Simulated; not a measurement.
# SnVFe2, r2SCAN: a self-consistent calculation at fixed positions

Program: an electronic-structure code (development build), plane waves with its own PAW datasets. The cell is strained, with displaced atoms. It was generated, and needn't be a real material.

## Input

Lengths are in Å, energies in eV and positions fractional. Keys for the starting density, mixing and convergence are left out.

```yaml
crystal:
  lattice:
    - [0.000267, 2.962997, 2.962399]
    - [2.961887, 0.000451, 2.962215]
    - [2.961573, 2.9625, 0.000765]
  atoms:
    - { symbol: Sn, position: [0.971099, 0.999713, 0.990668] }
    - { symbol: V, position: [0.487561, 0.569404, 0.487944] }
    - { symbol: Fe, position: [0.24013, 0.259577, 0.247741] }
    - { symbol: Fe, position: [0.733428, 0.758843, 0.75943] }
kpoints:
  mp_grid: { grid: [5, 5, 5], shift: [0.0, 0.0, 0.0] }
magnetization:
  spin_polarized: false
scf:
  occupations: { method: fermi_dirac }
  lower_state_search: "off"
hamiltonian:
  pseudopotentials: { kind: paw }
  xc: r2scan
basis:
  ecutwfc: 500
```

## Result

- Free energy: -17926.1509 eV per cell, -4481.5377 eV per atom (its zero depends on the PAW datasets)
- Energy extrapolated to zero smearing: -17926.0522 eV per cell
- Valence electrons: 59
- k-points at the start of the run: 63
- Spin: not polarised

Electrons near each atom are the smooth valence density's integral over a sphere (radii in Å: Sn 1.40, V 1.40, Fe 1.40). The spheres may overlap, only waves up to 11 Å⁻¹ are summed, and the values aren't ionic charges.

| Atom | Electrons |
|---|---|
| Sn 1 | 12.84 |
| V 2 | 12.49 |
| Fe 3 | 16.16 |
| Fe 4 | 16.16 |

Long-wave Fourier components of the smooth valence density, as the integral over the cell of the density times exp(-iG·r), in electrons:

| h k l | d, Å | Re | Im |
|---|---|---|---|
| 1 1 1 | 3.421 | -0.27 | 4.73 |
| 1 0 0 | 3.420 | -0.68 | 0.89 |
| 0 1 0 | 3.420 | 0.77 | 3.89 |
| 0 0 1 | 3.420 | 0.89 | -0.18 |
| 1 0 1 | 2.962 | -6.82 | 1.83 |
| 1 1 0 | 2.962 | -7.20 | -2.03 |
| 0 1 1 | 2.962 | -7.00 | -0.61 |
| 2 1 1 | 2.095 | 28.3 | 2.56 |
| 1 -1 0 | 2.095 | 28.0 | 6.37 |
| 1 2 1 | 2.095 | 27.3 | -3.54 |
| 1 1 2 | 2.095 | 28.6 | 0.07 |
| 0 1 -1 | 2.094 | 28.2 | -3.84 |
| 1 0 -1 | 2.094 | 28.8 | 2.54 |
| 2 1 2 | 1.787 | -0.47 | 2.68 |

This state isn't known to be the ground state. Spin polarisation was switched off, and a magnetic state may lie much lower.
